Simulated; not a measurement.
# BaHo2IrO5, PBE: a self-consistent calculation at fixed positions

Program: an electronic-structure code (development build), plane waves with its own PAW datasets. The cell is a known structure type with other elements put in, then strained and with its atoms displaced. It was generated, and needn't be a real material.

## Input

Lengths are in Å, energies in eV and positions fractional. Keys for the starting density, mixing and convergence are left out.

```yaml
crystal:
  lattice:
    - [-0.0303, 5.902917, 0.133706]
    - [3.872542, -0.019809, -0.012721]
    - [1.94029, 2.809834, -5.642233]
  atoms:
    - { symbol: Ba, position: [0.036087, 0.021117, 0.98948] }
    - { symbol: Ho, position: [0.689785, 0.221524, 0.614394] }
    - { symbol: Ho, position: [0.304525, 0.762792, 0.404731] }
    - { symbol: Ir, position: [0.512182, 0.495826, 0.986844] }
    - { symbol: O, position: [0.087678, 0.333948, 0.319486] }
    - { symbol: O, position: [0.599348, 0.336105, 0.297887] }
    - { symbol: O, position: [0.91075, 0.628064, 0.704699] }
    - { symbol: O, position: [0.402174, 0.681761, 0.692669] }
    - { symbol: O, position: [0.489984, 0.968507, 0.006076] }
kpoints:
  mp_grid: { grid: [4, 5, 3], shift: [0.5, 0.0, 0.5] }
magnetization:
  spin_polarized: false
scf:
  occupations: { method: fermi_dirac }
  lower_state_search: "off"
hamiltonian:
  pseudopotentials: { kind: paw }
  xc: pbe
basis:
  ecutwfc: 420
```

## Result

- Free energy: -43362.8728 eV per cell, -4818.0970 eV per atom (its zero depends on the PAW datasets)
- Energy extrapolated to zero smearing: -43362.1769 eV per cell
- Valence electrons: 99
- k-points at the start of the run: 30
- Spin: not polarised

Electrons near each atom are the smooth valence density's integral over a sphere (radii in Å: Ba 1.40, Ho 1.40, Ir 1.40, O 0.95). The spheres may overlap, only waves up to 11 Å⁻¹ are summed, and the values aren't ionic charges.

| Atom | Electrons |
|---|---|
| Ba 1 | 7.38 |
| Ho 2 | 19.14 |
| Ho 3 | 19.13 |
| Ir 4 | 16.28 |
| O 5 | 5.58 |
| O 6 | 5.61 |
| O 7 | 5.60 |
| O 8 | 5.66 |
| O 9 | 5.90 |

Long-wave Fourier components of the smooth valence density, as its integral over the cell times exp(-iG·r), in electrons:

| h k l | d, Å | Re | Im |
|---|---|---|---|
| 0 0 1 | 5.698 | -9.22 | 3.32 |
| 1 0 0 | 5.339 | -25.0 | -0.94 |
| 1 0 1 | 5.143 | -22.9 | -0.02 |
| 0 1 1 | 3.674 | 1.18 | -1.01 |
| 0 1 0 | 3.659 | -8.90 | -0.27 |
| 1 0 -1 | 3.262 | 12.2 | 2.23 |
| 1 -1 0 | 3.252 | -20.3 | 0.06 |
| 1 1 1 | 3.222 | -17.3 | -2.03 |
| 1 0 2 | 3.129 | 11.6 | -3.05 |
| 2 0 1 | 2.949 | 26.1 | -1.75 |
| 1 -1 -1 | 2.862 | 25.3 | -0.88 |
| 0 0 2 | 2.849 | 9.80 | 1.47 |
| 1 1 0 | 2.829 | 30.7 | -2.59 |
| 1 -1 1 | 2.788 | 31.9 | -3.89 |

This state isn't known to be the ground state.
